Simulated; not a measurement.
# CePd3BBr2N2Hf2, a composed functional: a self-consistent calculation at fixed positions

Program: an electronic-structure code (development build), plane waves with its own PAW datasets. The cell is a stack of two films. It was generated, and needn't be a real material.

## Input

Lengths are in Å, energies in eV and positions fractional. Keys for the starting density, mixing and convergence are left out.

```yaml
crystal:
  lattice:
    - [3.93444, 0.002466, 0.000974]
    - [-0.002642, -4.208444, -0.000379]
    - [0.003319, 0.001205, 13.396094]
  atoms:
    - { symbol: Ce, position: [0.238732, 0.102286, 0.258361] }
    - { symbol: Pd, position: [0.214494, 0.59434, 0.088897] }
    - { symbol: Pd, position: [0.718442, 0.587685, 0.255924] }
    - { symbol: Pd, position: [0.729535, 0.094991, 0.085423] }
    - { symbol: B, position: [0.72164, 0.603994, 0.085948] }
    - { symbol: Br, position: [0.497462, 0.701971, 0.879004] }
    - { symbol: Br, position: [0.988218, 0.190248, 0.479074] }
    - { symbol: "N", position: [0.503814, 0.693133, 0.657188] }
    - { symbol: "N", position: [0.987563, 0.207713, 0.705661] }
    - { symbol: Hf, position: [0.976551, 0.677604, 0.744843] }
    - { symbol: Hf, position: [0.492968, 0.183759, 0.622774] }
kpoints:
  mp_grid: { grid: [5, 4, 2], shift: [0.0, 0.0, 0.0] }
magnetization:
  spin_polarized: false
scf:
  occupations: { method: fermi_dirac, width: 0.0211 }
  lower_state_search: "off"
hamiltonian:
  pseudopotentials: { kind: paw }
  xc: { exchange: b88, correlation: pbe }
basis:
  ecutwfc: 420
```

## Result

- Free energy: -65610.8920 eV per cell, -5964.6265 eV per atom (its zero depends on the PAW datasets)
- Energy extrapolated to zero smearing: -65610.8808 eV per cell
- Valence electrons: 145
- k-points at the start of the run: 22
- Spin: not polarised

Electrons near each atom are the smooth valence density's integral over a sphere (radii in Å: Ce 1.40, Pd 1.40, B 1.15, Br 1.40, N 1.02, Hf 1.40). The spheres may overlap, only waves up to 11 Å⁻¹ are summed, and the values aren't ionic charges.

| Atom | Electrons |
|---|---|
| Ce 1 | 9.40 |
| Pd 2 | 17.67 |
| Pd 3 | 17.42 |
| Pd 4 | 17.46 |
| B 5 | 3.26 |
| Br 6 | 6.18 |
| Br 7 | 6.16 |
| N 8 | 4.95 |
| N 9 | 4.96 |
| Hf 10 | 24.11 |
| Hf 11 | 24.06 |

Long-wave Fourier components of the smooth valence density, as its integral over the cell times exp(-iG·r), in electrons:

| h k l | d, Å | Re | Im |
|---|---|---|---|
| 0 0 1 | 13.396 | 6.45 | 6.84 |
| 0 0 2 | 6.698 | -32.4 | -53.7 |
| 0 0 3 | 4.465 | 17.0 | -15.2 |
| 0 1 0 | 4.208 | -8.96 | 4.10 |
| 0 1 -1 | 4.015 | -4.48 | 16.0 |
| 0 1 1 | 4.015 | -12.4 | 22.3 |
| 1 0 0 | 3.934 | -1.50 | 11.8 |
| 1 0 1 | 3.776 | 13.7 | 6.25 |
| 1 0 -1 | 3.775 | 3.28 | -2.95 |
| 0 1 -2 | 3.564 | 32.6 | -15.9 |
| 0 1 2 | 3.563 | -1.01 | -28.4 |
| 1 0 2 | 3.393 | -14.4 | 6.78 |
| 1 0 -2 | 3.392 | -15.4 | -23.8 |
| 0 0 4 | 3.349 | 0.76 | -15.2 |

This state isn't known to be the ground state.
